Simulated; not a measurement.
# W2Cs4Cl12Br, r2SCAN: a self-consistent calculation at fixed positions

Program: an electronic-structure code (development build), plane waves with its own PAW datasets. The cell is a crystal's, with a point defect. It was generated, and needn't be a real material.

## Input

Lengths are in Å, energies in eV and positions fractional. Keys for the starting density, mixing and convergence are left out.

```yaml
crystal:
  lattice:
    - [-5.448554, 10.615451, 5.284144]
    - [5.302122, -0.011934, 5.161579]
    - [5.422136, 5.360491, -0.131948]
  atoms:
    - { symbol: W, position: [0.993382, 0.984934, 0.011873] }
    - { symbol: W, position: [0.494055, 0.496055, 0.984056] }
    - { symbol: Cs, position: [0.124189, 0.36516, 0.21762] }
    - { symbol: Cs, position: [0.624449, 0.886997, 0.247722] }
    - { symbol: Cs, position: [0.368696, 0.103302, 0.762632] }
    - { symbol: Cs, position: [0.854864, 0.635552, 0.746648] }
    - { symbol: Cl, position: [0.127814, 0.897953, 0.762294] }
    - { symbol: Cl, position: [0.602687, 0.373815, 0.750296] }
    - { symbol: Cl, position: [0.388584, 0.609042, 0.770219] }
    - { symbol: Cl, position: [0.877462, 0.125767, 0.772848] }
    - { symbol: Cl, position: [0.377342, 0.613661, 0.207193] }
    - { symbol: Cl, position: [0.878646, 0.094503, 0.227493] }
    - { symbol: Cl, position: [0.112504, 0.87389, 0.237972] }
    - { symbol: Cl, position: [0.618895, 0.393495, 0.234917] }
    - { symbol: Cl, position: [0.382624, 0.153313, 0.239729] }
    - { symbol: Cl, position: [0.875492, 0.666589, 0.225472] }
    - { symbol: Cl, position: [0.115151, 0.351359, 0.764352] }
    - { symbol: Cl, position: [0.626212, 0.841864, 0.766732] }
    - { symbol: Br, position: [0.266193, 0.652319, 0.554264] }
kpoints:
  mp_grid: { grid: [2, 3, 3], shift: [0.0, 0.5, 0.0] }
magnetization:
  spin_polarized: false
scf:
  occupations: { method: fermi_dirac, width: 0.0174 }
  lower_state_search: "off"
hamiltonian:
  pseudopotentials: { kind: paw }
  xc: r2scan
total_charge: 2
basis:
  ecutwfc: 500
```

## Result

- Free energy: -59366.7301 eV per cell, -3124.5647 eV per atom (its zero depends on the PAW datasets)
- Energy extrapolated to zero smearing: -59366.7171 eV per cell
- Valence electrons: 153
- k-points at the start of the run: 10
- Spin: not polarised

Electrons near each atom are the smooth valence density's integral over a sphere (radii in Å: W 1.40, Cs 1.40, Cl 1.28, Br 1.40). The spheres may overlap, only waves up to 11 Å⁻¹ are summed, and the values aren't ionic charges.

| Atom | Electrons |
|---|---|
| W 1 | 11.96 |
| W 2 | 11.97 |
| Cs 3 | 6.65 |
| Cs 4 | 6.65 |
| Cs 5 | 6.66 |
| Cs 6 | 6.65 |
| Cl 7 | 6.14 |
| Cl 8 | 6.15 |
| Cl 9 | 6.29 |
| Cl 10 | 6.15 |
| Cl 11 | 6.17 |
| Cl 12 | 6.20 |
| Cl 13 | 6.15 |
| Cl 14 | 6.13 |
| Cl 15 | 6.18 |
| Cl 16 | 6.22 |
| Cl 17 | 6.18 |
| Cl 18 | 6.15 |
| Br 19 | 6.04 |

Long-wave Fourier components of the smooth valence density, as its integral over the cell times exp(-iG·r), in electrons:

| h k l | d, Å | Re | Im |
|---|---|---|---|
| 1 0 0 | 12.366 | -1.91 | -5.75 |
| 1 0 1 | 6.493 | 3.25 | 0.75 |
| 0 1 1 | 6.428 | 1.49 | -7.24 |
| 0 1 0 | 6.319 | -1.44 | 6.18 |
| 0 0 1 | 6.274 | 27.5 | 2.56 |
| 2 0 0 | 6.183 | 21.0 | 2.73 |
| 1 -1 0 | 6.090 | 28.9 | 3.31 |
| 1 1 1 | 6.070 | 26.7 | 1.48 |
| 1 -1 -1 | 5.396 | 25.8 | 0.77 |
| 2 0 1 | 5.337 | 24.6 | -0.44 |
| 1 1 0 | 5.255 | 24.9 | 4.90 |
| 1 0 -1 | 4.990 | -0.94 | 6.24 |
| 2 -1 0 | 4.882 | 3.90 | 5.92 |
| 2 1 1 | 4.814 | 1.34 | 2.15 |

This state isn't known to be the ground state.
